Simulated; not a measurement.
# F6Mn2Ge2, B3LYP: a self-consistent calculation at fixed positions

Program: an electronic-structure code (development build), plane waves with its own PAW datasets. The cell is a known structure type with other elements put in, at an estimated volume. It was generated, and needn't be a real material.

## Input

Lengths are in Å, energies in eV and positions fractional. Keys for the starting density, mixing and convergence are left out.

```yaml
crystal:
  lattice:
    - [5.338327, 0.0, 0.0]
    - [-2.669164, 4.623129, 0.0]
    - [-2.669164, 1.541043, 5.342741]
  atoms:
    - { symbol: F, position: [0.9112, 0.7188, 0.7446] }
    - { symbol: F, position: [0.2812, 0.4478, 0.7446] }
    - { symbol: F, position: [0.5522, 0.0888, 0.7446] }
    - { symbol: F, position: [0.0888, 0.2812, 0.2554] }
    - { symbol: F, position: [0.7188, 0.5522, 0.2554] }
    - { symbol: F, position: [0.4478, 0.9112, 0.2554] }
    - { symbol: Mn, position: [0.3302, 0.6698, 0.9906] }
    - { symbol: Mn, position: [0.6698, 0.3302, 0.0094] }
    - { symbol: Ge, position: [0.059, 0.941, 0.177] }
    - { symbol: Ge, position: [0.941, 0.059, 0.823] }
kpoints:
  mp_grid: { grid: [3, 3, 2], shift: [0, 0, 0] }
magnetization:
  spin_polarized: false
scf:
  occupations: { method: fermi_dirac, width: 0.0301 }
hamiltonian:
  pseudopotentials: { kind: paw }
  xc: b3lyp
basis:
  ecutwfc: 420
```

## Result

The hybrid ran on the mesh above. Its free energy and density were then corrected to a 4×4×4 mesh, by adding the change that a BLYP run showed between the two meshes.

- Free energy: -21272.4922 eV per cell, -2127.2492 eV per atom (its zero depends on the PAW datasets)
- Valence electrons: 100
- k-points at the start of the run: 10
- Spin: not polarised

Electrons near each atom are the smooth valence density's integral over a sphere (radii in Å: F 0.96, Mn 1.40, Ge 1.40). The spheres may overlap, only waves up to 11 Å⁻¹ are summed, and the values aren't ionic charges.

| Atom | Electrons |
|---|---|
| F 1 | 6.73 |
| F 2 | 6.73 |
| F 3 | 6.73 |
| F 4 | 6.73 |
| F 5 | 6.73 |
| F 6 | 6.73 |
| Mn 7 | 14.30 |
| Mn 8 | 14.30 |
| Ge 9 | 13.64 |
| Ge 10 | 13.64 |

Long-wave Fourier components of the smooth valence density, as its integral over the cell times exp(-iG·r), in electrons:

| h k l | d, Å | Re | Im |
|---|---|---|---|
| 0 0 1 | 5.343 | 35.3 | 0.00 |
| 1 0 0 | 4.442 | 5.44 | 0.00 |
| 1 -1 -1 | 4.442 | 5.44 | 0.00 |
| 0 1 0 | 4.442 | 5.44 | 0.00 |
| 1 0 -1 | 4.005 | 1.96 | 0.00 |
| 1 -1 0 | 4.005 | 1.96 | 0.00 |
| 0 1 1 | 4.005 | 1.96 | 0.00 |
| 0 1 -1 | 3.028 | -5.63 | 0.00 |
| 1 0 1 | 3.028 | -5.63 | 0.00 |
| 1 -1 -2 | 3.028 | -5.63 | 0.00 |
| 0 0 2 | 2.671 | -21.6 | 0.00 |
| 2 -1 -1 | 2.669 | 22.6 | 0.00 |
| 1 1 0 | 2.669 | 22.6 | 0.00 |
| 1 -2 -1 | 2.669 | 22.6 | 0.00 |

This state isn't known to be the ground state.
